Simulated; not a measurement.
# Mn4Cu4S8, PBE: a self-consistent calculation at fixed positions

Program: an electronic-structure code (development build), plane waves with its own PAW datasets. The cell is a known structure type with other elements put in, at an estimated volume. It was generated, and needn't be a real material.

## Input

Lengths are in Å, energies in eV and positions fractional. Keys for the starting density, mixing and convergence are left out.

```yaml
crystal:
  lattice:
    - [4.14959095, 0.0, 8.12295143]
    - [0.0, 4.14959095, 0.0]
    - [4.14959095, 0.0, -8.12295143]
  atoms:
    - { symbol: Mn, position: [0.47375, 0.25, 0.77625] }
    - { symbol: Mn, position: [0.97375, 0.25, 0.27625] }
    - { symbol: Mn, position: [0.02625, 0.75, 0.72375] }
    - { symbol: Mn, position: [0.52625, 0.75, 0.22375] }
    - { symbol: Cu, position: [0.17165, 0.25, 0.07835] }
    - { symbol: Cu, position: [0.67165, 0.25, 0.57835] }
    - { symbol: Cu, position: [0.32835, 0.75, 0.42165] }
    - { symbol: Cu, position: [0.82835, 0.75, 0.92165] }
    - { symbol: S, position: [0.2994, 0.25, 0.9506] }
    - { symbol: S, position: [0.7994, 0.25, 0.4506] }
    - { symbol: S, position: [0.2006, 0.75, 0.5494] }
    - { symbol: S, position: [0.7006, 0.75, 0.0494] }
    - { symbol: S, position: [0.375, 0.25, 0.375] }
    - { symbol: S, position: [0.875, 0.25, 0.875] }
    - { symbol: S, position: [0.125, 0.75, 0.125] }
    - { symbol: S, position: [0.625, 0.75, 0.625] }
  symmetry: { detect: false, time_reversal: true }
kpoints:
  mp_grid: { grid: [3, 4, 3], shift: [0.0, 0.0, 0.0] }
magnetization:
  spin_polarized: true
scf:
  occupations: { method: fermi_dirac }
  lower_state_search: "off"
hamiltonian:
  pseudopotentials: { kind: paw }
  xc: pbe
basis:
  ecutwfc: 420
```

## Result

- Free energy: -49308.5440 eV per cell, -3081.7840 eV per atom (its zero depends on the PAW datasets)
- Energy extrapolated to zero smearing: -49308.4346 eV per cell
- Valence electrons: 184
- k-points at the start of the run: 19
- Spin: collinear
- Total spin moment of the cell: about 0.0 μB

Electrons near each atom are the smooth valence density's integral over a sphere (radii in Å: Mn 1.40, Cu 1.40, S 1.32). The spheres may overlap, only waves up to 11 Å⁻¹ are summed, and the values aren't ionic charges. The spin moments are the program's own, from other spheres that don't overlap.

| Atom | Electrons | Spin moment, μB |
|---|---|---|
| Mn 1 | 13.53 | -4.43 |
| Mn 2 | 13.53 | 4.43 |
| Mn 3 | 13.53 | -4.43 |
| Mn 4 | 13.53 | 4.43 |
| Cu 5 | 19.52 | 0.01 |
| Cu 6 | 19.52 | -0.01 |
| Cu 7 | 19.52 | 0.01 |
| Cu 8 | 19.52 | -0.01 |
| S 9 | 5.38 | -0.01 |
| S 10 | 5.38 | 0.01 |
| S 11 | 5.38 | -0.01 |
| S 12 | 5.38 | 0.01 |
| S 13 | 5.66 | 0.02 |
| S 14 | 5.66 | -0.02 |
| S 15 | 5.66 | 0.02 |
| S 16 | 5.66 | -0.02 |

Long-wave Fourier components of the smooth valence density, as its integral over the cell times exp(-iG·r), in electrons:

| h k l | d, Å | Re | Im |
|---|---|---|---|
| 1 0 -1 | 8.123 | 51.2 | 0.00 |
| 2 0 -2 | 4.061 | -1.96 | 0.00 |
| 0 0 2 | 3.695 | 3.26 | 0.00 |
| 1 1 -1 | 3.695 | -3.26 | 0.00 |
| 1 -1 -1 | 3.695 | 3.26 | 0.00 |
| 2 0 0 | 3.695 | -3.25 | 0.00 |
| 1 1 1 | 2.934 | -97.8 | 0.00 |
| 1 -1 1 | 2.934 | 97.8 | 0.00 |
| 1 0 -3 | 2.902 | 68.1 | 0.00 |
| 2 1 -2 | 2.902 | -68.1 | 0.00 |
| 2 -1 -2 | 2.902 | 68.1 | 0.00 |
| 3 0 -1 | 2.902 | -68.1 | 0.00 |
| 0 1 2 | 2.760 | -19.6 | 0.00 |
| 0 1 -2 | 2.760 | 19.6 | 0.00 |

This state isn't known to be the ground state.
